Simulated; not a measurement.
# Cd2In4Se8, a composed functional: a self-consistent calculation at fixed positions

Program: an electronic-structure code (development build), plane waves with its own PAW datasets. The cell is a known structure type with other elements put in, at an estimated volume, with no exact symmetry. It was generated, and needn't be a real material.

## Input

Lengths are in Å, energies in eV and positions fractional. Keys for the starting density, mixing and convergence are left out.

```yaml
crystal:
  lattice:
    - [0.03316441, 5.75737509, 5.79178447]
    - [5.60321173, 0.16877394, 5.65617494]
    - [5.75194532, 5.77049915, 0.02004035]
  atoms:
    - { symbol: Cd, position: [0.965404, 0.007881, 0.015627] }
    - { symbol: Cd, position: [0.244385, 0.232578, 0.280954] }
    - { symbol: In, position: [0.616669, 0.627435, 0.617823] }
    - { symbol: In, position: [0.114285, 0.63379, 0.612296] }
    - { symbol: In, position: [0.624096, 0.616437, 0.121103] }
    - { symbol: In, position: [0.621098, 0.107792, 0.638512] }
    - { symbol: Se, position: [0.386383, 0.364888, 0.3974] }
    - { symbol: Se, position: [0.413876, 0.871348, 0.881145] }
    - { symbol: Se, position: [0.364943, 0.408095, 0.846868] }
    - { symbol: Se, position: [0.833767, 0.41048, 0.873064] }
    - { symbol: Se, position: [0.831525, 0.390432, 0.392398] }
    - { symbol: Se, position: [0.844204, 0.867907, 0.876871] }
    - { symbol: Se, position: [0.364786, 0.831643, 0.404927] }
    - { symbol: Se, position: [0.864727, 0.875676, 0.420507] }
kpoints:
  mp_grid: { grid: [3, 3, 3], shift: [0.5, 0.5, 0.5] }
magnetization:
  spin_polarized: false
scf:
  occupations: { method: methfessel_paxton, width: 0.1841 }
  lower_state_search: "off"
hamiltonian:
  pseudopotentials: { kind: paw }
  xc: { exchange: pbe, correlation: vwn5 }
basis:
  ecutwfc: 420
```

## Result

- Free energy: -83303.5861 eV per cell, -5950.2561 eV per atom (its zero depends on the PAW datasets)
- Energy extrapolated to zero smearing: -83303.5861 eV per cell
- Valence electrons: 220
- k-points at the start of the run: 14
- Spin: not polarised

Electrons near each atom are the smooth valence density's integral over a sphere (radii in Å: Cd 1.40, In 1.40, Se 1.40). The spheres may overlap, only waves up to 11 Å⁻¹ are summed, and the values aren't ionic charges.

| Atom | Electrons |
|---|---|
| Cd 1 | 18.69 |
| Cd 2 | 18.72 |
| In 3 | 11.43 |
| In 4 | 11.48 |
| In 5 | 11.49 |
| In 6 | 11.54 |
| Se 7 | 15.14 |
| Se 8 | 15.15 |
| Se 9 | 15.06 |
| Se 10 | 15.18 |
| Se 11 | 15.12 |
| Se 12 | 15.14 |
| Se 13 | 15.20 |
| Se 14 | 15.22 |

Long-wave Fourier components of the smooth valence density, as its integral over the cell times exp(-iG·r), in electrons:

| h k l | d, Å | Re | Im |
|---|---|---|---|
| 1 1 1 | 6.648 | -7.12 | -8.21 |
| 0 0 1 | 6.618 | -9.68 | 5.76 |
| 1 0 0 | 6.596 | -8.40 | 11.0 |
| 0 1 0 | 6.390 | -2.96 | 6.30 |
| 1 1 0 | 5.711 | 1.95 | 1.14 |
| 1 0 1 | 5.676 | -4.44 | 5.10 |
| 0 1 1 | 5.658 | -3.16 | -0.48 |
| 2 1 1 | 4.083 | 33.7 | 8.28 |
| 1 1 2 | 4.074 | 33.2 | -4.72 |
| 1 0 -1 | 4.062 | 31.2 | 14.6 |
| 1 2 1 | 3.978 | 32.1 | -13.0 |
| 0 1 -1 | 3.971 | 33.3 | 4.39 |
| 1 -1 0 | 3.943 | 32.8 | 2.72 |
| 2 1 0 | 3.475 | 24.3 | 31.9 |

This state isn't known to be the ground state.
